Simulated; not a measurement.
# Ga4P4, BLYP: a self-consistent calculation at fixed positions

Program: an electronic-structure code (development build), plane waves with its own PAW datasets. The cell is strained, with displaced atoms. It was generated, and needn't be a real material.

## Input

Lengths are in Å, energies in eV and positions fractional. Keys for the starting density, mixing and convergence are left out.

```yaml
crystal:
  lattice:
    - [-5.374269, -0.005973, 0.010099]
    - [-0.010099, 0.020479, 5.448309]
    - [2.688058, 5.383977, 2.739584]
  atoms:
    - { symbol: Ga, position: [0.000131, 0.988086, 0.014395] }
    - { symbol: Ga, position: [0.512592, 0.494047, 0.99675] }
    - { symbol: Ga, position: [0.795212, 0.722533, 0.544296] }
    - { symbol: Ga, position: [0.270809, 0.249354, 0.475273] }
    - { symbol: P, position: [0.864739, 0.058896, 0.287412] }
    - { symbol: P, position: [0.371201, 0.732474, 0.232769] }
    - { symbol: P, position: [0.609837, 0.870561, 0.743265] }
    - { symbol: P, position: [0.14723, 0.40364, 0.751032] }
kpoints:
  mp_grid: { grid: [4, 4, 4], shift: [0.5, 0.0, 0.5] }
magnetization:
  spin_polarized: false
scf:
  occupations: { method: fermi_dirac, width: 0.0235 }
  lower_state_search: "off"
hamiltonian:
  pseudopotentials: { kind: paw }
  xc: blyp
basis:
  ecutwfc: 420
```

## Result

- Free energy: -18209.7646 eV per cell, -2276.2206 eV per atom (its zero depends on the PAW datasets)
- Energy extrapolated to zero smearing: -18209.7646 eV per cell
- Valence electrons: 72
- k-points at the start of the run: 32
- Spin: not polarised

Electrons near each atom are the smooth valence density's integral over a sphere (radii in Å: Ga 1.40, P 1.39). The spheres may overlap, only waves up to 11 Å⁻¹ are summed, and the values aren't ionic charges.

| Atom | Electrons |
|---|---|
| Ga 1 | 12.57 |
| Ga 2 | 12.31 |
| Ga 3 | 12.88 |
| Ga 4 | 12.10 |
| P 5 | 4.85 |
| P 6 | 4.85 |
| P 7 | 4.81 |
| P 8 | 4.92 |

Long-wave Fourier components of the smooth valence density, as its integral over the cell times exp(-iG·r), in electrons:

| h k l | d, Å | Re | Im |
|---|---|---|---|
| 0 0 1 | 5.371 | -0.05 | 0.67 |
| 0 1 1 | 4.874 | -2.13 | -3.55 |
| 0 1 0 | 4.844 | 0.47 | 2.99 |
| 1 0 -1 | 4.811 | 1.79 | 1.04 |
| 1 0 0 | 4.802 | 1.04 | 0.03 |
| 1 1 0 | 3.833 | -0.57 | 2.88 |
| 1 -1 -1 | 3.819 | 0.97 | 2.45 |
| 1 1 1 | 3.126 | 35.6 | -11.3 |
| 1 -1 -2 | 3.123 | 37.3 | -11.3 |
| 1 1 -1 | 3.115 | 37.0 | 6.86 |
| 1 -1 0 | 3.102 | 35.1 | 0.41 |
| 0 1 2 | 3.003 | 5.98 | -2.64 |
| 1 0 -2 | 2.983 | -5.19 | 2.66 |
| 0 1 -1 | 2.982 | 3.86 | 4.10 |

This state isn't known to be the ground state.
